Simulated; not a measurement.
# O2La2S, PBE: a self-consistent calculation at fixed positions

Program: an electronic-structure code (development build), plane waves with its own PAW datasets. The cell is strained, with displaced atoms. It was generated, and needn't be a real material.

## Input

Lengths are in Å, energies in eV and positions fractional. Keys for the starting density, mixing and convergence are left out.

```yaml
crystal:
  lattice:
    - [3.928843, -0.015651, 0.076947]
    - [-1.977975, 3.532981, -0.001148]
    - [0.131868, 0.073862, 7.414866]
  atoms:
    - { symbol: O, position: [0.639656, 0.359473, 0.613785] }
    - { symbol: O, position: [0.345095, 0.697865, 0.347221] }
    - { symbol: La, position: [0.643876, 0.307051, 0.276059] }
    - { symbol: La, position: [0.300541, 0.685345, 0.704967] }
    - { symbol: S, position: [0.062591, 0.101762, 0.995686] }
kpoints:
  mp_grid: { grid: [5, 5, 3], shift: [0.0, 0.0, 0.5] }
magnetization:
  spin_polarized: false
scf:
  occupations: { method: fermi_dirac }
  lower_state_search: "off"
hamiltonian:
  pseudopotentials: { kind: paw }
  xc: pbe
basis:
  ecutwfc: 420
```

## Result

- Free energy: -14547.4671 eV per cell, -2909.4934 eV per atom (its zero depends on the PAW datasets)
- Energy extrapolated to zero smearing: -14547.4671 eV per cell
- Valence electrons: 40
- k-points at the start of the run: 38
- Spin: not polarised

Electrons near each atom are the smooth valence density's integral over a sphere (radii in Å: O 0.95, La 1.40, S 1.32). The spheres may overlap, only waves up to 11 Å⁻¹ are summed, and the values aren't ionic charges.

| Atom | Electrons |
|---|---|
| O 1 | 5.67 |
| O 2 | 5.69 |
| La 3 | 8.30 |
| La 4 | 8.21 |
| S 5 | 5.35 |

Long-wave Fourier components of the smooth valence density, as the integral over the cell of the density times exp(-iG·r), in electrons:

| h k l | d, Å | Re | Im |
|---|---|---|---|
| 0 0 1 | 7.410 | -6.26 | -1.08 |
| 0 0 2 | 3.705 | -7.13 | -1.20 |
| 0 1 0 | 3.525 | -5.95 | -1.29 |
| 1 -1 0 | 3.443 | -7.08 | -1.09 |
| 1 0 0 | 3.418 | -7.58 | -2.36 |
| 0 1 1 | 3.209 | 4.45 | -2.91 |
| 0 1 -1 | 3.158 | 8.10 | -1.25 |
| 1 0 1 | 3.155 | 9.29 | 0.62 |
| 1 -1 1 | 3.150 | 6.13 | 2.81 |
| 1 -1 -1 | 3.095 | 6.60 | 0.91 |
| 1 0 -1 | 3.055 | 5.52 | -2.57 |
| 0 1 2 | 2.580 | -0.59 | -0.84 |
| 1 0 2 | 2.567 | 8.67 | 1.43 |
| 1 -1 2 | 2.551 | 0.80 | -1.15 |

This state isn't known to be the ground state.
